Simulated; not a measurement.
# Hg3CdS4Br4Au4, a composed functional: a self-consistent calculation at fixed positions

Program: an electronic-structure code (development build), plane waves with its own PAW datasets. The cell is a crystal's, with a point defect. It was generated, and needn't be a real material.

## Input

Lengths are in Å, energies in eV and positions fractional. Keys for the starting density, mixing and convergence are left out.

```yaml
crystal:
  lattice:
    - [10.027915, 0.054015, 0.443156]
    - [0.048379, 9.188516, 0.110056]
    - [0.183932, 0.051, 4.041087]
  atoms:
    - { symbol: Hg, position: [0.249828, 0.715311, 0.491115] }
    - { symbol: Cd, position: [0.747564, 0.283807, 0.494376] }
    - { symbol: S, position: [0.002958, 0.7241, 0.510308] }
    - { symbol: S, position: [0.993735, 0.275771, 0.493105] }
    - { symbol: S, position: [0.505044, 0.270767, 0.494755] }
    - { symbol: S, position: [0.487348, 0.718122, 0.504947] }
    - { symbol: Hg, position: [0.495388, 0.496825, 0.494534] }
    - { symbol: Hg, position: [0.996801, 0.501787, 0.506752] }
    - { symbol: Br, position: [0.249352, 0.049381, 0.998307] }
    - { symbol: Br, position: [0.748084, 0.953658, 0.999475] }
    - { symbol: Br, position: [0.246937, 0.475327, 0.003751] }
    - { symbol: Br, position: [0.749835, 0.526339, 0.989803] }
    - { symbol: Au, position: [0.088365, 0.30389, 0.005857] }
    - { symbol: Au, position: [0.921713, 0.700635, 0.004403] }
    - { symbol: Au, position: [0.579159, 0.698117, 0.999887] }
    - { symbol: Au, position: [0.419175, 0.301306, 0.005156] }
kpoints:
  mp_grid: { grid: [2, 2, 5], shift: [0.0, 0.5, 0.5] }
magnetization:
  spin_polarized: false
scf:
  occupations: { method: fermi_dirac }
  lower_state_search: "off"
hamiltonian:
  pseudopotentials: { kind: paw }
  xc: { exchange: slater, correlation: vwn5 }
basis:
  ecutwfc: 420
```

## Result

- Free energy: -114399.0332 eV per cell, -7149.9396 eV per atom (its zero depends on the PAW datasets)
- Energy extrapolated to zero smearing: -114399.0297 eV per cell
- Valence electrons: 208
- k-points at the start of the run: 10
- Spin: not polarised

Electrons near each atom are the smooth valence density's integral over a sphere (radii in Å: Hg 1.40, Cd 1.40, S 1.32, Br 1.40, Au 1.40). The spheres may overlap, only waves up to 11 Å⁻¹ are summed, and the values aren't ionic charges.

| Atom | Electrons |
|---|---|
| Hg 1 | 18.63 |
| Cd 2 | 18.73 |
| S 3 | 6.30 |
| S 4 | 6.12 |
| S 5 | 6.14 |
| S 6 | 6.24 |
| Hg 7 | 19.47 |
| Hg 8 | 19.45 |
| Br 9 | 5.99 |
| Br 10 | 5.98 |
| Br 11 | 6.60 |
| Br 12 | 6.49 |
| Au 13 | 18.41 |
| Au 14 | 18.39 |
| Au 15 | 18.34 |
| Au 16 | 18.36 |

Long-wave Fourier components of the smooth valence density, as its integral over the cell times exp(-iG·r), in electrons:

| h k l | d, Å | Re | Im |
|---|---|---|---|
| 1 0 0 | 9.997 | -0.57 | -1.41 |
| 0 1 0 | 9.186 | -72.2 | -0.30 |
| 1 1 0 | 6.795 | -1.01 | 2.30 |
| 1 -1 0 | 6.734 | 1.07 | -0.61 |
| 2 0 0 | 4.998 | 29.4 | 0.47 |
| 0 2 0 | 4.593 | -44.4 | 0.14 |
| 2 1 0 | 4.407 | -38.5 | 1.24 |
| 2 -1 0 | 4.374 | -35.6 | -2.99 |
| 1 2 0 | 4.188 | 2.02 | -0.20 |
| 1 -2 0 | 4.160 | -1.07 | 0.13 |
| 0 0 1 | 4.028 | -1.58 | -2.35 |
| 1 0 1 | 3.858 | -0.98 | -0.51 |
| 0 1 1 | 3.722 | 18.9 | 1.47 |
| 0 1 -1 | 3.657 | 20.6 | 0.55 |

This state isn't known to be the ground state.
